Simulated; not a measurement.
# N6Mg6B2, PBEsol: a self-consistent calculation at fixed positions

Program: an electronic-structure code (development build), plane waves with its own PAW datasets. The cell is strained, with displaced atoms. It was generated, and needn't be a real material.

## Input

Lengths are in Å, energies in eV and positions fractional. Keys for the starting density, mixing and convergence are left out.

```yaml
crystal:
  lattice:
    - [1.764898, 3.062843, 0.001192]
    - [-1.771736, 3.066796, -0.003134]
    - [0.019572, -0.005072, 15.982095]
  atoms:
    - { symbol: "N", position: [0.338847, 0.336654, 0.252708] }
    - { symbol: "N", position: [0.664856, 0.676251, 0.750413] }
    - { symbol: "N", position: [0.010055, 0.989889, 0.085787] }
    - { symbol: "N", position: [0.003369, 0.013534, 0.584198] }
    - { symbol: "N", position: [0.000384, 0.029091, 0.418854] }
    - { symbol: "N", position: [0.006423, 0.00856, 0.918211] }
    - { symbol: Mg, position: [0.323404, 0.355741, 0.12185] }
    - { symbol: Mg, position: [0.678667, 0.647028, 0.625753] }
    - { symbol: Mg, position: [0.33882, 0.322998, 0.3747] }
    - { symbol: Mg, position: [0.664813, 0.675579, 0.878987] }
    - { symbol: Mg, position: [0.028914, 0.000405, 0.251277] }
    - { symbol: Mg, position: [0.991538, 0.995223, 0.747721] }
    - { symbol: B, position: [0.014231, 0.999109, 0.996826] }
    - { symbol: B, position: [0.99545, 0.003286, 0.501724] }
kpoints:
  mp_grid: { grid: [6, 6, 2], shift: [0.5, 0.0, 0.5] }
magnetization:
  spin_polarized: false
scf:
  occupations: { method: fermi_dirac, width: 0.0107 }
  lower_state_search: "off"
hamiltonian:
  pseudopotentials: { kind: paw }
  xc: pbesol
basis:
  ecutwfc: 420
```

## Result

- Free energy: -14060.4176 eV per cell, -1004.3155 eV per atom (its zero depends on the PAW datasets)
- Energy extrapolated to zero smearing: -14060.4176 eV per cell
- Valence electrons: 96
- k-points at the start of the run: 36
- Spin: not polarised

Electrons near each atom are the smooth valence density's integral over a sphere (radii in Å: N 1.02, Mg 1.40, B 1.15). The spheres may overlap, only waves up to 11 Å⁻¹ are summed, and the values aren't ionic charges.

| Atom | Electrons |
|---|---|
| N 1 | 4.95 |
| N 2 | 4.94 |
| N 3 | 5.07 |
| N 4 | 5.19 |
| N 5 | 5.16 |
| N 6 | 5.27 |
| Mg 7 | 9.49 |
| Mg 8 | 9.54 |
| Mg 9 | 9.57 |
| Mg 10 | 9.45 |
| Mg 11 | 9.61 |
| Mg 12 | 9.60 |
| B 13 | 4.45 |
| B 14 | 4.51 |

Long-wave Fourier components of the smooth valence density, as its integral over the cell times exp(-iG·r), in electrons:

| h k l | d, Å | Re | Im |
|---|---|---|---|
| 0 0 1 | 15.982 | 0.01 | 0.03 |
| 0 0 2 | 7.991 | -12.9 | -0.12 |
| 0 0 3 | 5.327 | 1.55 | 0.19 |
| 0 0 4 | 3.995 | -11.9 | 0.51 |
| 0 0 5 | 3.196 | -2.47 | 0.37 |
| 0 1 0 | 3.066 | 12.6 | -0.58 |
| 1 1 0 | 3.065 | 13.4 | -1.88 |
| 1 0 0 | 3.060 | 13.6 | -1.29 |
| 0 1 -1 | 3.013 | 23.0 | 1.70 |
| 1 1 -1 | 3.010 | -22.0 | 1.27 |
| 0 1 1 | 3.010 | -23.7 | 2.40 |
| 1 1 1 | 3.010 | 21.6 | 0.57 |
| 1 0 1 | 3.007 | -25.6 | -0.35 |
| 1 0 -1 | 3.005 | 25.1 | -1.14 |

This state isn't known to be the ground state.
